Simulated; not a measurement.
# Cu2N2, PBE: a self-consistent calculation at fixed positions

Program: an electronic-structure code (development build), plane waves with its own PAW datasets. The cell is a known structure type with other elements put in, at an estimated volume. It was generated, and needn't be a real material.

## Input

Lengths are in Å, energies in eV and positions fractional. Keys for the starting density, mixing and convergence are left out.

```yaml
crystal:
  lattice:
    - [1.51685825, 2.62727229, 0.0]
    - [-1.51685825, 2.62727229, 0.0]
    - [0.0, 0.0, 4.95379213]
  atoms:
    - { symbol: Cu, position: [0.3333, 0.3334, 0.0], spin: 1, spin_axis: [1.0, 0.0, 0.0] }
    - { symbol: Cu, position: [0.6666, 0.6667, 0.5], spin: 1, spin_axis: [1.0, 0.0, 0.0] }
    - { symbol: "N", position: [0.3333, 0.3334, 0.382] }
    - { symbol: "N", position: [0.6666, 0.6667, 0.882] }
kpoints:
  mp_grid: { grid: [7, 7, 4], shift: [0.0, 0.0, 0.0] }
magnetization:
  noncollinear: true
  spin_orbit: false
  spin_spiral: { q: [0.005, -0.435, 0.325] }
scf:
  occupations: { method: fermi_dirac, width: 0.0328 }
hamiltonian:
  pseudopotentials: { kind: paw }
  xc: pbe
basis:
  ecutwfc: 420
```

## Result

- Free energy: -14013.9731 eV per cell, -3503.4933 eV per atom (its zero depends on the PAW datasets)
- Energy extrapolated to zero smearing: -14013.9660 eV per cell
- Valence electrons: 48
- k-points at the start of the run: 99
- Spin: spinor wavefunctions, with every site's spin moment under 0.01 μB

Electrons near each atom are the smooth valence density's integral over a sphere (radii in Å: Cu 1.40, N 1.02). The spheres may overlap, only waves up to 11 Å⁻¹ are summed, and the values aren't ionic charges.

| Atom | Electrons |
|---|---|
| Cu 1 | 19.87 |
| Cu 2 | 19.87 |
| N 3 | 4.96 |
| N 4 | 4.96 |

Long-wave Fourier components of the smooth valence density, as its integral over the cell times exp(-iG·r), in electrons:

| h k l | d, Å | Re | Im |
|---|---|---|---|
| 0 1 0 | 2.627 | -16.5 | 0.01 |
| 1 0 0 | 2.627 | -16.5 | -0.01 |
| 1 1 0 | 2.627 | -16.5 | 0.00 |
| 0 0 2 | 2.477 | 26.7 | 5.60 |
| 0 1 1 | 2.321 | -3.02 | -18.5 |
| 0 1 -1 | 2.321 | 3.01 | -18.5 |
| 1 0 1 | 2.321 | -3.01 | -18.5 |
| 1 0 -1 | 2.321 | 3.02 | -18.5 |
| 1 1 1 | 2.321 | 3.01 | 18.5 |
| 1 1 -1 | 2.321 | -3.01 | 18.5 |
| 0 1 2 | 1.802 | -10.5 | -1.63 |
| 0 1 -2 | 1.802 | -10.5 | 1.64 |
| 1 0 2 | 1.802 | -10.5 | -1.64 |
| 1 0 -2 | 1.802 | -10.5 | 1.64 |

This state isn't known to be the ground state.
